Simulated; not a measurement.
# LiRhF6, r2SCAN: a self-consistent calculation at fixed positions

Program: an electronic-structure code (development build), plane waves with its own PAW datasets. The cell is strained, with displaced atoms. It was generated, and needn't be a real material.

## Input

Lengths are in Å, energies in eV and positions fractional. Keys for the starting density, mixing and convergence are left out.

```yaml
crystal:
  lattice:
    - [2.411154, 4.297637, 0.00183]
    - [-2.719148, 4.475459, 0.040095]
    - [0.068216, -2.902573, 4.756034]
  atoms:
    - { symbol: Li, position: [0.489674, 0.533468, 0.503414] }
    - { symbol: Rh, position: [0.998262, 0.000769, 0.996952], spin: 1.0 }
    - { symbol: F, position: [0.258169, 0.889025, 0.772222] }
    - { symbol: F, position: [0.632471, 0.252271, 0.766726] }
    - { symbol: F, position: [0.875708, 0.61256, 0.753175] }
    - { symbol: F, position: [0.76164, 0.107959, 0.251461] }
    - { symbol: F, position: [0.352815, 0.759863, 0.228868] }
    - { symbol: F, position: [0.101354, 0.379835, 0.249054] }
kpoints:
  mp_grid: { grid: [5, 4, 4], shift: [0.0, 0.5, 0.5] }
magnetization:
  spin_polarized: true
scf:
  occupations: { method: fermi_dirac }
hamiltonian:
  pseudopotentials: { kind: paw }
  xc: r2scan
basis:
  ecutwfc: 500
```

## Result

- Free energy: -11476.8664 eV per cell, -1434.6083 eV per atom (its zero depends on the PAW datasets)
- Energy extrapolated to zero smearing: -11476.8118 eV per cell
- Valence electrons: 62
- k-points at the start of the run: 40
- Spin: collinear
- Total spin moment of the cell: about 2.0 μB

Electrons near each atom are the smooth valence density's integral over a sphere (radii in Å: Li 1.40, Rh 1.40, F 0.96). The spheres may overlap, only waves up to 11 Å⁻¹ are summed, and the values aren't ionic charges. The spin moments are the program's own, from other spheres that don't overlap.

| Atom | Electrons | Spin moment, μB |
|---|---|---|
| Li 1 | 3.23 | 0.00 |
| Rh 2 | 16.47 | 0.99 |
| F 3 | 6.68 | 0.13 |
| F 4 | 6.64 | 0.16 |
| F 5 | 6.62 | 0.07 |
| F 6 | 6.64 | 0.12 |
| F 7 | 6.68 | 0.14 |
| F 8 | 6.62 | 0.08 |

Long-wave Fourier components of the smooth valence density, as the integral over the cell of the density times exp(-iG·r), in electrons:

| h k l | d, Å | Re | Im |
|---|---|---|---|
| 0 0 1 | 4.769 | 13.7 | 0.27 |
| 0 1 0 | 4.367 | 11.4 | 0.24 |
| 1 1 -1 | 4.177 | 10.9 | -0.10 |
| 1 0 0 | 4.102 | 12.1 | 0.33 |
| 0 1 -1 | 3.816 | 18.2 | 0.91 |
| 1 1 0 | 3.749 | 18.6 | -1.72 |
| 1 0 -1 | 3.693 | 17.9 | 0.81 |
| 0 1 1 | 2.838 | 8.69 | -0.26 |
| 1 1 -2 | 2.759 | 8.04 | 0.02 |
| 1 0 1 | 2.738 | 6.19 | -1.98 |
| 1 2 -1 | 2.615 | -3.63 | -1.37 |
| 1 -1 0 | 2.560 | -4.54 | 0.33 |
| 2 1 -1 | 2.463 | -2.08 | -0.89 |
| 0 1 -2 | 2.406 | 5.15 | -0.69 |

This state isn't known to be the ground state.
